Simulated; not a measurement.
# CuO, PBE: a self-consistent calculation at fixed positions

Program: an electronic-structure code (development build), plane waves with its own PAW datasets. The cell is a known structure type with other elements put in, at an estimated volume. It was generated, and needn't be a real material.

## Input

Lengths are in Å, energies in eV and positions fractional. Keys for the starting density, mixing and convergence are left out.

```yaml
crystal:
  lattice:
    - [0.0, 2.10378234, 2.10378234]
    - [2.10378234, 0.0, 2.10378234]
    - [2.10378234, 2.10378234, 0.0]
  atoms:
    - { symbol: Cu, position: [0.0, 0.0, 0.0], spin: 1.0 }
    - { symbol: O, position: [0.5, 0.5, 0.5] }
kpoints:
  mp_grid: { grid: [7, 7, 7], shift: [0.0, 0.0, 0.0] }
magnetization:
  spin_polarized: true
scf:
  occupations: { method: fermi_dirac, width: 0.0334 }
hamiltonian:
  pseudopotentials: { kind: paw }
  xc: pbe
basis:
  ecutwfc: 420
```

## Result

- Free energy: -7190.9087 eV per cell, -3595.4543 eV per atom (its zero depends on the PAW datasets)
- Energy extrapolated to zero smearing: -7190.9072 eV per cell
- Valence electrons: 25
- k-points at the start of the run: 20
- Spin: collinear
- Total spin moment of the cell: about 0.5 μB

Electrons near each atom are the smooth valence density's integral over a sphere (radii in Å: Cu 1.40, O 0.95). The spheres may overlap, only waves up to 11 Å⁻¹ are summed, and the values aren't ionic charges. The spin moments are the program's own, from other spheres that don't overlap.

| Atom | Electrons | Spin moment, μB |
|---|---|---|
| Cu 1 | 18.73 | 0.35 |
| O 2 | 5.62 | 0.20 |

Long-wave Fourier components of the smooth valence density, as its integral over the cell times exp(-iG·r), in electrons:

| h k l | d, Å | Re | Im |
|---|---|---|---|
| 0 0 1 | 2.429 | 9.26 | 0.00 |
| 0 1 0 | 2.429 | 9.26 | 0.00 |
| 1 0 0 | 2.429 | 9.26 | 0.00 |
| 1 1 1 | 2.429 | 9.26 | 0.00 |
| 0 1 1 | 2.104 | 15.0 | 0.00 |
| 1 0 1 | 2.104 | 15.0 | 0.00 |
| 1 1 0 | 2.104 | 15.0 | 0.00 |
| 0 1 -1 | 1.488 | 10.3 | 0.00 |
| 1 0 -1 | 1.488 | 10.3 | 0.00 |
| 1 1 2 | 1.488 | 10.3 | 0.00 |
| 1 2 1 | 1.488 | 10.3 | 0.00 |
| 1 -1 0 | 1.488 | 10.3 | 0.00 |
| 2 1 1 | 1.488 | 10.3 | 0.00 |
| 0 1 2 | 1.269 | 5.72 | 0.00 |

This state isn't known to be the ground state.
